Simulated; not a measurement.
# F6BaMnCs2, a composed functional: a self-consistent calculation at fixed positions

Program: an electronic-structure code (development build), plane waves with its own PAW datasets. The cell is a known structure type with other elements put in, at an estimated volume. It was generated, and needn't be a real material.

## Input

Lengths are in Å, energies in eV and positions fractional. Keys for the starting density, mixing and convergence are left out.

```yaml
crystal:
  lattice:
    - [0.0, 4.508979, 4.508979]
    - [4.508979, 0.0, 4.508979]
    - [4.508979, 4.508979, 0.0]
  atoms:
    - { symbol: F, position: [0.785, 0.215, 0.215] }
    - { symbol: F, position: [0.215, 0.785, 0.215] }
    - { symbol: F, position: [0.215, 0.785, 0.785] }
    - { symbol: F, position: [0.785, 0.215, 0.785] }
    - { symbol: F, position: [0.215, 0.215, 0.785] }
    - { symbol: F, position: [0.785, 0.785, 0.215] }
    - { symbol: Ba, position: [0.5, 0.5, 0.5] }
    - { symbol: Mn, position: [0.0, 0.0, 0.0] }
    - { symbol: Cs, position: [0.25, 0.25, 0.25] }
    - { symbol: Cs, position: [0.75, 0.75, 0.75] }
kpoints:
  mp_grid: { grid: [2, 2, 2], shift: [0, 0, 0] }
magnetization:
  spin_polarized: false
scf:
  occupations: { method: fermi_dirac, width: 0.1459 }
hamiltonian:
  pseudopotentials: { kind: paw }
  xc:
    exchange: pbe
    correlation: pbe
    exx: { coeff: 0.168, omega: 0.158 }
basis:
  ecutwfc: 420
```

## Result

The hybrid ran on the mesh above. Its free energy and density were then corrected to a 4×4×4 mesh, by adding the change that a PBE run showed between the two meshes.

- Free energy: -26058.0840 eV per cell, -2605.8084 eV per atom (its zero depends on the PAW datasets)
- Valence electrons: 85
- k-points at the start of the run: 3
- Spin: not polarised

Electrons near each atom are the smooth valence density's integral over a sphere (radii in Å: F 0.96, Ba 1.40, Mn 1.40, Cs 1.40). The spheres may overlap, only waves up to 11 Å⁻¹ are summed, and the values aren't ionic charges.

| Atom | Electrons |
|---|---|
| F 1 | 6.75 |
| F 2 | 6.75 |
| F 3 | 6.75 |
| F 4 | 6.75 |
| F 5 | 6.75 |
| F 6 | 6.75 |
| Ba 7 | 7.42 |
| Mn 8 | 15.37 |
| Cs 9 | 6.70 |
| Cs 10 | 6.70 |

Long-wave Fourier components of the smooth valence density, as its integral over the cell times exp(-iG·r), in electrons:

| h k l | d, Å | Re | Im |
|---|---|---|---|
| 0 1 0 | 5.207 | 15.0 | 0.00 |
| 1 0 0 | 5.207 | 15.0 | 0.00 |
| 1 1 1 | 5.207 | 15.0 | 0.00 |
| 0 0 1 | 5.207 | 15.0 | 0.00 |
| 0 1 1 | 4.509 | 21.7 | 0.00 |
| 1 0 1 | 4.509 | 21.7 | 0.00 |
| 1 1 0 | 4.509 | 21.7 | 0.00 |
| 1 -1 0 | 3.188 | 12.0 | 0.00 |
| 1 2 1 | 3.188 | 12.0 | 0.00 |
| 2 1 1 | 3.188 | 12.0 | 0.00 |
| 0 1 -1 | 3.188 | 12.0 | 0.00 |
| 1 0 -1 | 3.188 | 12.0 | 0.00 |
| 1 1 2 | 3.188 | 12.0 | 0.00 |
| 0 2 1 | 2.719 | 5.04 | 0.00 |

This state isn't known to be the ground state.
